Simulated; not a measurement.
# CuC15, PBE: a self-consistent calculation at fixed positions

Program: an electronic-structure code (development build), plane waves with its own PAW datasets. The cell is a crystal's, with a point defect. It was generated, and needn't be a real material.

## Input

Lengths are in Å, energies in eV and positions fractional. Keys for the starting density, mixing and convergence are left out.

```yaml
crystal:
  lattice:
    - [0.0, 3.61785, 3.61785]
    - [3.61785, 0.0, 3.61785]
    - [3.61785, 3.61785, 0.0]
  atoms:
    - { symbol: Cu, position: [0.0, 0.0, 0.0], spin: 1.0 }
    - { symbol: C, position: [0.0, 0.0, 0.5] }
    - { symbol: C, position: [0.0, 0.5, 0.0] }
    - { symbol: C, position: [0.0, 0.5, 0.5] }
    - { symbol: C, position: [0.5, 0.0, 0.0] }
    - { symbol: C, position: [0.5, 0.0, 0.5] }
    - { symbol: C, position: [0.5, 0.5, 0.0] }
    - { symbol: C, position: [0.5, 0.5, 0.5] }
    - { symbol: C, position: [0.125, 0.125, 0.125] }
    - { symbol: C, position: [0.125, 0.125, 0.625] }
    - { symbol: C, position: [0.125, 0.625, 0.125] }
    - { symbol: C, position: [0.125, 0.625, 0.625] }
    - { symbol: C, position: [0.625, 0.125, 0.125] }
    - { symbol: C, position: [0.625, 0.125, 0.625] }
    - { symbol: C, position: [0.625, 0.625, 0.125] }
    - { symbol: C, position: [0.625, 0.625, 0.625] }
kpoints:
  mp_grid: { grid: [4, 4, 4], shift: [0.0, 0.0, 0.0] }
magnetization:
  spin_polarized: true
scf:
  occupations: { method: fermi_dirac, width: 0.0838 }
hamiltonian:
  pseudopotentials: { kind: paw }
  xc: pbe
basis:
  ecutwfc: 420
total_charge: -2
```

## Result

- Free energy: -10341.7478 eV per cell, -646.3592 eV per atom (its zero depends on the PAW datasets)
- Energy extrapolated to zero smearing: -10341.7316 eV per cell
- Valence electrons: 81
- k-points at the start of the run: 8
- Spin: collinear, with every site's spin moment under 0.01 μB

Electrons near each atom are the smooth valence density's integral over a sphere (radii in Å: Cu 1.40, C 1.06). The spheres may overlap, only waves up to 11 Å⁻¹ are summed, and the values aren't ionic charges.

| Atom | Electrons |
|---|---|
| Cu 1 | 22.99 |
| C 2 | 4.66 |
| C 3 | 4.66 |
| C 4 | 4.66 |
| C 5 | 4.66 |
| C 6 | 4.66 |
| C 7 | 4.66 |
| C 8 | 4.66 |
| C 9 | 5.08 |
| C 10 | 5.08 |
| C 11 | 5.08 |
| C 12 | 4.65 |
| C 13 | 5.08 |
| C 14 | 4.65 |
| C 15 | 4.65 |
| C 16 | 4.65 |

Long-wave Fourier components of the smooth valence density, as its integral over the cell times exp(-iG·r), in electrons:

| h k l | d, Å | Re | Im |
|---|---|---|---|
| 0 0 1 | 4.178 | 13.7 | -0.15 |
| 0 1 0 | 4.178 | 13.7 | -0.15 |
| 1 0 0 | 4.178 | 13.7 | -0.15 |
| 1 1 1 | 4.178 | 13.7 | 0.15 |
| 0 1 1 | 3.618 | 13.1 | 0.00 |
| 1 0 1 | 3.618 | 13.1 | 0.00 |
| 1 1 0 | 3.618 | 13.1 | 0.00 |
| 1 2 1 | 2.558 | 11.6 | 0.00 |
| 2 1 1 | 2.558 | 11.6 | 0.00 |
| 0 1 -1 | 2.558 | 11.6 | 0.00 |
| 1 0 -1 | 2.558 | 11.6 | 0.00 |
| 1 1 2 | 2.558 | 11.6 | 0.00 |
| 1 -1 0 | 2.558 | 11.6 | 0.00 |
| 0 2 1 | 2.182 | 10.5 | -0.01 |

This state isn't known to be the ground state.
